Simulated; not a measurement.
# Ce2C4B4, RPBE: a self-consistent calculation at fixed positions

Program: an electronic-structure code (development build), plane waves with its own PAW datasets. The cell matches entry 1521691 of the Crystallography Open Database, at 0.979 times its volume per atom.

## Input

Lengths are in Å, energies in eV and positions fractional. Keys for the starting density, mixing and convergence are left out.

```yaml
crystal:
  lattice:
    - [5.358212, 0.0, 0.0]
    - [0.0, 5.358212, 0.0]
    - [0.0, 0.0, 3.817421]
  atoms:
    - { symbol: Ce, position: [0.0, 0.0, 0.0] }
    - { symbol: Ce, position: [0.5, 0.5, 0.0] }
    - { symbol: C, position: [0.16, 0.66, 0.5] }
    - { symbol: C, position: [0.34, 0.16, 0.5] }
    - { symbol: C, position: [0.84, 0.34, 0.5] }
    - { symbol: C, position: [0.66, 0.84, 0.5] }
    - { symbol: B, position: [0.361, 0.861, 0.5] }
    - { symbol: B, position: [0.139, 0.361, 0.5] }
    - { symbol: B, position: [0.639, 0.139, 0.5] }
    - { symbol: B, position: [0.861, 0.639, 0.5] }
kpoints:
  mp_grid: { grid: [4, 4, 5], shift: [0.5, 0.5, 0.5] }
magnetization:
  spin_polarized: false
scf:
  occupations: { method: fermi_dirac }
  lower_state_search: "off"
hamiltonian:
  pseudopotentials: { kind: paw }
  xc: rpbe
basis:
  ecutwfc: 420
```

## Result

- Free energy: -14811.8513 eV per cell, -1481.1851 eV per atom (its zero depends on the PAW datasets)
- Energy extrapolated to zero smearing: -14811.6823 eV per cell
- Valence electrons: 52
- k-points at the start of the run: 9
- Spin: not polarised

Electrons near each atom are the smooth valence density's integral over a sphere (radii in Å: Ce 1.40, C 1.06, B 1.15). The spheres may overlap, only waves up to 11 Å⁻¹ are summed, and the values aren't ionic charges.

| Atom | Electrons |
|---|---|
| Ce 1 | 9.42 |
| Ce 2 | 9.42 |
| C 3 | 4.30 |
| C 4 | 4.30 |
| C 5 | 4.30 |
| C 6 | 4.30 |
| B 7 | 3.81 |
| B 8 | 3.81 |
| B 9 | 3.81 |
| B 10 | 3.81 |

Long-wave Fourier components of the smooth valence density, as its integral over the cell times exp(-iG·r), in electrons:

| h k l | d, Å | Re | Im |
|---|---|---|---|
| 0 0 1 | 3.817 | -6.28 | 0.00 |
| 1 1 0 | 3.789 | 6.37 | 0.00 |
| 1 -1 0 | 3.789 | 6.37 | 0.00 |
| 1 1 1 | 2.689 | 11.8 | 0.00 |
| 1 1 -1 | 2.689 | 11.8 | 0.00 |
| 1 -1 1 | 2.689 | 11.8 | 0.00 |
| 1 -1 -1 | 2.689 | 11.8 | 0.00 |
| 0 2 0 | 2.679 | 2.73 | 0.00 |
| 2 0 0 | 2.679 | 2.73 | 0.00 |
| 1 2 0 | 2.396 | -2.80 | 0.00 |
| 1 -2 0 | 2.396 | 2.80 | 0.00 |
| 2 1 0 | 2.396 | 2.80 | 0.00 |
| 2 -1 0 | 2.396 | -2.80 | 0.00 |
| 0 2 1 | 2.193 | 7.59 | 0.00 |

This state isn't known to be the ground state.
